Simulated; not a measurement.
# Ge2Cl6Rb2, PBE: a self-consistent calculation at fixed positions

Program: an electronic-structure code (development build), plane waves with its own PAW datasets. The cell is strained, with displaced atoms. It was generated, and needn't be a real material.

## Input

Lengths are in Å, energies in eV and positions fractional. Keys for the starting density, mixing and convergence are left out.

```yaml
crystal:
  lattice:
    - [8.094482, -0.024318, -0.214849]
    - [-0.02113, 7.034617, -0.340923]
    - [-1.8032, -0.268406, 5.475052]
  atoms:
    - { symbol: Ge, position: [0.093389, 0.229088, 0.090876] }
    - { symbol: Ge, position: [0.928712, 0.750653, 0.929203] }
    - { symbol: Cl, position: [0.152763, 0.264909, 0.702624] }
    - { symbol: Cl, position: [0.850144, 0.751054, 0.348158] }
    - { symbol: Cl, position: [0.313127, 0.012298, 0.202348] }
    - { symbol: Cl, position: [0.696918, 0.466858, 0.80347] }
    - { symbol: Cl, position: [0.71802, 0.009224, 0.789682] }
    - { symbol: Cl, position: [0.311159, 0.479299, 0.180405] }
    - { symbol: Rb, position: [0.713816, 0.253728, 0.28746] }
    - { symbol: Rb, position: [0.295931, 0.794969, 0.701335] }
kpoints:
  mp_grid: { grid: [3, 3, 4], shift: [0.5, 0.5, 0.5] }
magnetization:
  spin_polarized: false
scf:
  occupations: { method: fermi_dirac }
  lower_state_search: "off"
hamiltonian:
  pseudopotentials: { kind: paw }
  xc: pbe
basis:
  ecutwfc: 420
```

## Result

- Free energy: -21613.6017 eV per cell, -2161.3602 eV per atom (its zero depends on the PAW datasets)
- Energy extrapolated to zero smearing: -21613.6017 eV per cell
- Valence electrons: 88
- k-points at the start of the run: 18
- Spin: not polarised

Electrons near each atom are the smooth valence density's integral over a sphere (radii in Å: Ge 1.40, Cl 1.28, Rb 1.40). The spheres may overlap, only waves up to 11 Å⁻¹ are summed, and the values aren't ionic charges.

| Atom | Electrons |
|---|---|
| Ge 1 | 12.64 |
| Ge 2 | 12.32 |
| Cl 3 | 6.20 |
| Cl 4 | 6.14 |
| Cl 5 | 6.24 |
| Cl 6 | 6.16 |
| Cl 7 | 6.18 |
| Cl 8 | 6.22 |
| Rb 9 | 7.45 |
| Rb 10 | 7.46 |

Long-wave Fourier components of the smooth valence density, as its integral over the cell times exp(-iG·r), in electrons:

| h k l | d, Å | Re | Im |
|---|---|---|---|
| 1 0 0 | 7.617 | 17.6 | -0.96 |
| 0 1 0 | 7.008 | 3.15 | -3.18 |
| 0 0 1 | 5.406 | 19.7 | -0.38 |
| 1 0 -1 | 5.347 | 19.0 | -2.86 |
| 1 -1 0 | 5.258 | 9.19 | -3.50 |
| 1 1 0 | 5.063 | -6.67 | -0.48 |
| 0 1 -1 | 4.501 | 12.7 | -2.37 |
| 1 1 -1 | 4.405 | -5.91 | -0.78 |
| 1 -1 -1 | 4.112 | 9.02 | 2.04 |
| 0 1 1 | 4.089 | -12.4 | -1.43 |
| 1 0 1 | 3.837 | 7.65 | -1.76 |
| 2 0 0 | 3.808 | -15.9 | 0.93 |
| 2 0 -1 | 3.774 | 4.39 | -0.70 |
| 0 2 0 | 3.504 | -21.4 | 2.80 |

This state isn't known to be the ground state.
